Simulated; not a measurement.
# Au6In6AsTe, a composed functional: a self-consistent calculation at fixed positions

Program: an electronic-structure code (development build), plane waves with its own PAW datasets. The cell is a crystal's, with a point defect. It was generated, and needn't be a real material.

## Input

Lengths are in Å, energies in eV and positions fractional. Keys for the starting density, mixing and convergence are left out.

```yaml
crystal:
  lattice:
    - [4.325807, -0.000448, -0.008469]
    - [-0.000737, 7.528805, 0.20305]
    - [-0.016843, 0.245782, 8.857666]
  atoms:
    - { symbol: Au, position: [0.253555, 0.230648, 0.094757] }
    - { symbol: Au, position: [0.728601, 0.705777, 0.923493] }
    - { symbol: Au, position: [0.204909, 0.50188, 0.620092] }
    - { symbol: Au, position: [0.21005, 0.939753, 0.591927] }
    - { symbol: Au, position: [0.807563, 0.396334, 0.454337] }
    - { symbol: Au, position: [0.777337, 0.048025, 0.398655] }
    - { symbol: In, position: [0.228926, 0.259171, 0.364552] }
    - { symbol: In, position: [0.726139, 0.741924, 0.59987] }
    - { symbol: In, position: [0.35354, 0.529621, 0.905742] }
    - { symbol: In, position: [0.301875, 0.901617, 0.861634] }
    - { symbol: In, position: [0.797973, 0.43206, 0.143255] }
    - { symbol: In, position: [0.701697, 0.057727, 0.100252] }
    - { symbol: As, position: [0.341404, 0.786429, 0.242996] }
    - { symbol: Te, position: [0.683906, 0.298542, 0.739596] }
kpoints:
  mp_grid: { grid: [4, 3, 2], shift: [0.5, 0.5, 0.5] }
magnetization:
  spin_polarized: false
scf:
  occupations: { method: fermi_dirac }
  lower_state_search: "off"
hamiltonian:
  pseudopotentials: { kind: paw }
  xc:
    exchange: { pbe: { weight: 1.0, kappa: 1.276, mu: 0.1285 } }
    correlation: pbe
basis:
  ecutwfc: 420
```

## Result

- Free energy: -122861.0583 eV per cell, -8775.7899 eV per atom (its zero depends on the PAW datasets)
- Energy extrapolated to zero smearing: -122860.9805 eV per cell
- Valence electrons: 223
- k-points at the start of the run: 12
- Spin: not polarised

Electrons near each atom are the smooth valence density's integral over a sphere (radii in Å: Au 1.40, In 1.40, As 1.40, Te 1.40). The spheres may overlap, only waves up to 11 Å⁻¹ are summed, and the values aren't ionic charges.

| Atom | Electrons |
|---|---|
| Au 1 | 18.33 |
| Au 2 | 18.45 |
| Au 3 | 18.12 |
| Au 4 | 18.07 |
| Au 5 | 18.37 |
| Au 6 | 18.04 |
| In 7 | 12.10 |
| In 8 | 11.62 |
| In 9 | 12.28 |
| In 10 | 11.81 |
| In 11 | 11.67 |
| In 12 | 11.81 |
| As 13 | 13.61 |
| Te 14 | 14.14 |

Long-wave Fourier components of the smooth valence density, as its integral over the cell times exp(-iG·r), in electrons:

| h k l | d, Å | Re | Im |
|---|---|---|---|
| 0 0 1 | 8.848 | -11.9 | 2.61 |
| 0 1 0 | 7.520 | -5.18 | -9.88 |
| 0 1 1 | 5.891 | -29.7 | -7.75 |
| 0 1 -1 | 5.582 | 23.0 | 24.2 |
| 0 0 2 | 4.424 | 18.4 | -10.2 |
| 1 0 0 | 4.326 | -7.21 | 2.16 |
| 0 1 2 | 3.908 | -8.95 | 2.56 |
| 1 0 -1 | 3.892 | -26.0 | 1.45 |
| 1 0 1 | 3.880 | -16.3 | -8.08 |
| 0 2 0 | 3.760 | 0.45 | 21.4 |
| 1 -1 0 | 3.750 | -8.06 | 4.18 |
| 1 1 0 | 3.750 | 0.46 | -17.6 |
| 0 1 -2 | 3.725 | 4.55 | -3.65 |
| 0 2 1 | 3.531 | -27.6 | -10.6 |

This state isn't known to be the ground state.
